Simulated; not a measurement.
# Ti2Ge2Er2, r2SCAN: a self-consistent calculation at fixed positions

Program: an electronic-structure code (development build), plane waves with its own PAW datasets. The cell is a known structure type with other elements put in, at an estimated volume. It was generated, and needn't be a real material.

## Input

Lengths are in Å, energies in eV and positions fractional. Keys for the starting density, mixing and convergence are left out.

```yaml
crystal:
  lattice:
    - [0.0, 4.011401, 0.0]
    - [4.011401, 0.0, 0.0]
    - [2.005701, 2.005701, -7.622548]
  atoms:
    - { symbol: Ti, position: [0.5, 0.0, 0.0] }
    - { symbol: Ti, position: [0.0, 0.5, 0.0] }
    - { symbol: Ge, position: [0.134, 0.134, 0.732] }
    - { symbol: Ge, position: [0.866, 0.866, 0.268] }
    - { symbol: Er, position: [0.323, 0.323, 0.354] }
    - { symbol: Er, position: [0.677, 0.677, 0.646] }
kpoints:
  mp_grid: { grid: [5, 5, 3], shift: [0.5, 0.5, 0.5] }
magnetization:
  spin_polarized: false
scf:
  occupations: { method: fermi_dirac }
  lower_state_search: standard
hamiltonian:
  pseudopotentials: { kind: paw }
  xc: r2scan
basis:
  ecutwfc: 500
```

## Result

- Free energy: -37811.6866 eV per cell, -6301.9478 eV per atom (its zero depends on the PAW datasets)
- Energy extrapolated to zero smearing: -37811.2490 eV per cell
- Valence electrons: 96
- k-points at the start of the run: 24
- Spin: not polarised

Electrons near each atom are the smooth valence density's integral over a sphere (radii in Å: Ti 1.40, Ge 1.40, Er 1.40). The spheres may overlap, only waves up to 11 Å⁻¹ are summed, and the values aren't ionic charges.

| Atom | Electrons |
|---|---|
| Ti 1 | 10.77 |
| Ti 2 | 10.77 |
| Ge 3 | 13.16 |
| Ge 4 | 13.16 |
| Er 5 | 20.00 |
| Er 6 | 20.00 |

Long-wave Fourier components of the smooth valence density, as its integral over the cell times exp(-iG·r), in electrons:

| h k l | d, Å | Re | Im |
|---|---|---|---|
| 0 0 1 | 7.622 | -5.71 | 0.00 |
| 0 1 1 | 3.879 | -0.13 | 0.00 |
| 0 1 0 | 3.879 | -0.12 | 0.00 |
| 1 0 0 | 3.879 | -0.12 | 0.00 |
| 1 0 1 | 3.879 | -0.13 | 0.00 |
| 0 0 2 | 3.811 | -13.1 | 0.00 |
| 0 1 2 | 3.149 | 12.9 | 0.00 |
| 1 0 -1 | 3.149 | 12.9 | 0.00 |
| 0 1 -1 | 3.149 | 12.9 | 0.00 |
| 1 0 2 | 3.149 | 12.9 | 0.00 |
| 1 1 1 | 2.837 | 33.1 | 0.00 |
| 1 -1 0 | 2.837 | 33.1 | 0.00 |
| 1 1 0 | 2.658 | -31.3 | 0.00 |
| 1 1 2 | 2.658 | -31.3 | 0.00 |

This state isn't known to be the ground state.
